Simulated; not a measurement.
# S8Ga2Al2Pb2, r2SCAN: a self-consistent calculation at fixed positions

Program: an electronic-structure code (development build), plane waves with its own PAW datasets. The cell is a slab in vacuum. It was generated, and needn't be a real material.

## Input

Lengths are in Å, energies in eV and positions fractional. Keys for the starting density, mixing and convergence are left out.

```yaml
crystal:
  lattice:
    - [3.922636, 0.0, 0.0]
    - [0.192212, 12.82864, 0.0]
    - [0.0, 0.0, 22.59639536]
  atoms:
    - { symbol: S, position: [0.591988, 0.350643, 0.47487843] }
    - { symbol: S, position: [0.088033, 0.363989, 0.6219214] }
    - { symbol: S, position: [0.585492, 0.107562, 0.37725314] }
    - { symbol: S, position: [0.091663, 0.110153, 0.52472975] }
    - { symbol: Ga, position: [0.585485, 0.286648, 0.37980677] }
    - { symbol: Ga, position: [0.076474, 0.298562, 0.52850549] }
    - { symbol: Al, position: [0.584416, 0.804323, 0.37616619] }
    - { symbol: Al, position: [0.09563, 0.817984, 0.52750303] }
    - { symbol: Pb, position: [0.569048, 0.544211, 0.47325405] }
    - { symbol: Pb, position: [0.095165, 0.556596, 0.62383381] }
    - { symbol: S, position: [0.08399, 0.929038, 0.42428935] }
    - { symbol: S, position: [0.594248, 0.941787, 0.57476934] }
    - { symbol: S, position: [0.577404, 0.617044, 0.37966678] }
    - { symbol: S, position: [0.107878, 0.624288, 0.52589313] }
kpoints:
  mp_grid: { grid: [5, 2, 1], shift: [0.5, 0.5, 0.0] }
magnetization:
  spin_polarized: false
scf:
  occupations: { method: methfessel_paxton, width: 0.0562 }
  lower_state_search: "off"
hamiltonian:
  pseudopotentials: { kind: paw }
  xc: r2scan
efield:
  axis: 3
  dipole_correction: true
basis:
  ecutwfc: 500
```

## Result

- Free energy: -39745.2656 eV per cell, -2838.9475 eV per atom (its zero depends on the PAW datasets)
- Energy extrapolated to zero smearing: -39745.2669 eV per cell
- Valence electrons: 108
- k-points at the start of the run: 5
- Spin: not polarised

Electrons near each atom are the smooth valence density's integral over a sphere (radii in Å: S 1.32, Ga 1.40, Al 1.40, Pb 1.40). The spheres may overlap, only waves up to 11 Å⁻¹ are summed, and the values aren't ionic charges.

| Atom | Electrons |
|---|---|
| S 1 | 5.50 |
| S 2 | 5.29 |
| S 3 | 5.02 |
| S 4 | 4.96 |
| Ga 5 | 11.86 |
| Ga 6 | 12.07 |
| Al 7 | 1.59 |
| Al 8 | 1.59 |
| Pb 9 | 12.34 |
| Pb 10 | 12.10 |
| S 11 | 4.98 |
| S 12 | 4.94 |
| S 13 | 5.36 |
| S 14 | 5.61 |

Long-wave Fourier components of the smooth valence density, as its integral over the cell times exp(-iG·r), in electrons:

| h k l | d, Å | Re | Im |
|---|---|---|---|
| 0 0 1 | 22.596 | -91.2 | -3.84 |
| 0 1 0 | 12.829 | -25.9 | -15.0 |
| 0 0 2 | 11.298 | 51.0 | 4.83 |
| 0 1 1 | 11.156 | 16.4 | 5.05 |
| 0 1 -1 | 11.156 | 26.5 | 20.6 |
| 0 1 2 | 8.479 | -4.99 | 1.84 |
| 0 1 -2 | 8.479 | -17.7 | -16.9 |
| 0 0 3 | 7.532 | -10.2 | -2.11 |
| 0 1 3 | 6.495 | -0.25 | -1.11 |
| 0 1 -3 | 6.495 | 4.69 | 5.56 |
| 0 2 0 | 6.414 | 3.56 | -2.56 |
| 0 2 1 | 6.170 | -3.87 | 11.1 |
| 0 2 -1 | 6.170 | -2.44 | -8.36 |
| 0 0 4 | 5.649 | -11.6 | -2.85 |

This state isn't known to be the ground state.
